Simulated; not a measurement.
# K2PtS2, PBEsol: a self-consistent calculation at fixed positions

Program: an electronic-structure code (development build), plane waves with its own PAW datasets. The cell is strained, with displaced atoms. It was generated, and needn't be a real material.

## Input

Lengths are in Å, energies in eV and positions fractional. Keys for the starting density, mixing and convergence are left out.

```yaml
crystal:
  lattice:
    - [0.055909, 0.050231, 3.567945]
    - [4.887174, -3.552943, 1.807403]
    - [4.726614, 3.414443, -1.661479]
  atoms:
    - { symbol: K, position: [0.551263, 0.675111, 0.672812] }
    - { symbol: K, position: [0.595252, 0.247063, 0.35434] }
    - { symbol: Pt, position: [0.016689, 0.017278, 0.994865] }
    - { symbol: S, position: [0.692069, 0.788608, 0.241954] }
    - { symbol: S, position: [0.271852, 0.172785, 0.81649] }
kpoints:
  mp_grid: { grid: [6, 3, 3], shift: [0.5, 0.0, 0.5] }
magnetization:
  spin_polarized: false
scf:
  occupations: { method: fermi_dirac }
  lower_state_search: "off"
hamiltonian:
  pseudopotentials: { kind: paw }
  xc: pbesol
basis:
  ecutwfc: 420
```

## Result

- Free energy: -17187.9190 eV per cell, -3437.5838 eV per atom (its zero depends on the PAW datasets)
- Energy extrapolated to zero smearing: -17187.9183 eV per cell
- Valence electrons: 48
- k-points at the start of the run: 27
- Spin: not polarised

Electrons near each atom are the smooth valence density's integral over a sphere (radii in Å: K 1.40, Pt 1.40, S 1.32). The spheres may overlap, only waves up to 11 Å⁻¹ are summed, and the values aren't ionic charges.

| Atom | Electrons |
|---|---|
| K 1 | 7.88 |
| K 2 | 7.87 |
| Pt 3 | 17.69 |
| S 4 | 5.42 |
| S 5 | 6.35 |

Long-wave Fourier components of the smooth valence density, as the integral over the cell of the density times exp(-iG·r), in electrons:

| h k l | d, Å | Re | Im |
|---|---|---|---|
| 0 1 0 | 5.747 | 15.7 | -2.05 |
| 0 0 1 | 5.585 | 9.71 | 0.74 |
| 0 1 1 | 4.803 | 13.8 | -3.19 |
| 0 1 -1 | 3.507 | 17.0 | 0.07 |
| 1 1 0 | 3.378 | 9.39 | -4.93 |
| 1 0 -1 | 3.309 | 10.0 | -5.17 |
| 1 0 0 | 3.216 | 0.62 | 3.38 |
| 1 1 -1 | 3.142 | -0.90 | -2.17 |
| 0 2 1 | 2.947 | 20.4 | 1.48 |
| 0 1 2 | 2.881 | 20.1 | 0.17 |
| 0 2 0 | 2.873 | -1.14 | -7.21 |
| 0 0 2 | 2.793 | 2.32 | 2.83 |
| 1 1 1 | 2.691 | 14.3 | -3.40 |
| 1 2 0 | 2.680 | 14.9 | -3.51 |

This state isn't known to be the ground state.
